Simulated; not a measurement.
# Ca2Co2Tm, a composed functional: a self-consistent calculation at fixed positions

Program: an electronic-structure code (development build), plane waves with its own PAW datasets. The cell is a known structure type with other elements put in, then strained and with its atoms displaced. It was generated, and needn't be a real material.

## Input

Lengths are in Å, energies in eV and positions fractional. Keys for the starting density, mixing and convergence are left out.

```yaml
crystal:
  lattice:
    - [0.059815, 4.27054, 0.046632]
    - [4.113033, 0.059815, 0.006626]
    - [2.077598, 2.103068, -5.578249]
  atoms:
    - { symbol: Ca, position: [0.738705, 0.238102, 0.505226] }
    - { symbol: Ca, position: [0.229737, 0.739293, 0.498747] }
    - { symbol: Co, position: [0.389795, 0.38608, 0.239333] }
    - { symbol: Co, position: [0.62648, 0.610186, 0.754514] }
    - { symbol: Tm, position: [0.997452, 0.001546, 0.005871] }
kpoints:
  mp_grid: { grid: [5, 5, 3], shift: [0.5, 0.5, 0.5] }
magnetization:
  spin_polarized: false
scf:
  occupations: { method: fermi_dirac }
  lower_state_search: "off"
hamiltonian:
  pseudopotentials: { kind: paw }
  xc: { exchange: { rpw86: 0.24, b88: 0.76 }, correlation: pbe }
basis:
  ecutwfc: 420
```

## Result

- Free energy: -26875.9227 eV per cell, -5375.1845 eV per atom (its zero depends on the PAW datasets)
- Energy extrapolated to zero smearing: -26875.6378 eV per cell
- Valence electrons: 77
- k-points at the start of the run: 38
- Spin: not polarised

Electrons near each atom are the smooth valence density's integral over a sphere (radii in Å: Ca 1.40, Co 1.39, Tm 1.40). The spheres may overlap, only waves up to 11 Å⁻¹ are summed, and the values aren't ionic charges.

| Atom | Electrons |
|---|---|
| Ca 1 | 9.03 |
| Ca 2 | 9.03 |
| Co 3 | 16.63 |
| Co 4 | 16.65 |
| Tm 5 | 20.81 |

Long-wave Fourier components of the smooth valence density, as its integral over the cell times exp(-iG·r), in electrons:

| h k l | d, Å | Re | Im |
|---|---|---|---|
| 0 0 1 | 5.604 | 5.16 | -0.51 |
| 1 0 0 | 4.018 | -2.54 | 1.42 |
| 1 0 1 | 3.960 | -2.92 | 0.21 |
| 0 1 0 | 3.864 | -3.65 | -0.42 |
| 0 1 1 | 3.857 | -1.23 | -1.42 |
| 1 1 1 | 3.004 | 29.8 | -2.75 |
| 1 -1 0 | 2.920 | 29.3 | -1.47 |
| 1 0 -1 | 2.842 | 31.0 | -0.34 |
| 0 0 2 | 2.802 | 1.53 | -2.32 |
| 1 0 2 | 2.781 | 32.1 | -1.05 |
| 0 1 -1 | 2.769 | 29.7 | 0.28 |
| 0 1 2 | 2.761 | 31.5 | -0.42 |
| 1 1 0 | 2.667 | 27.5 | 1.70 |
| 1 1 2 | 2.629 | 23.7 | 0.47 |

This state isn't known to be the ground state.
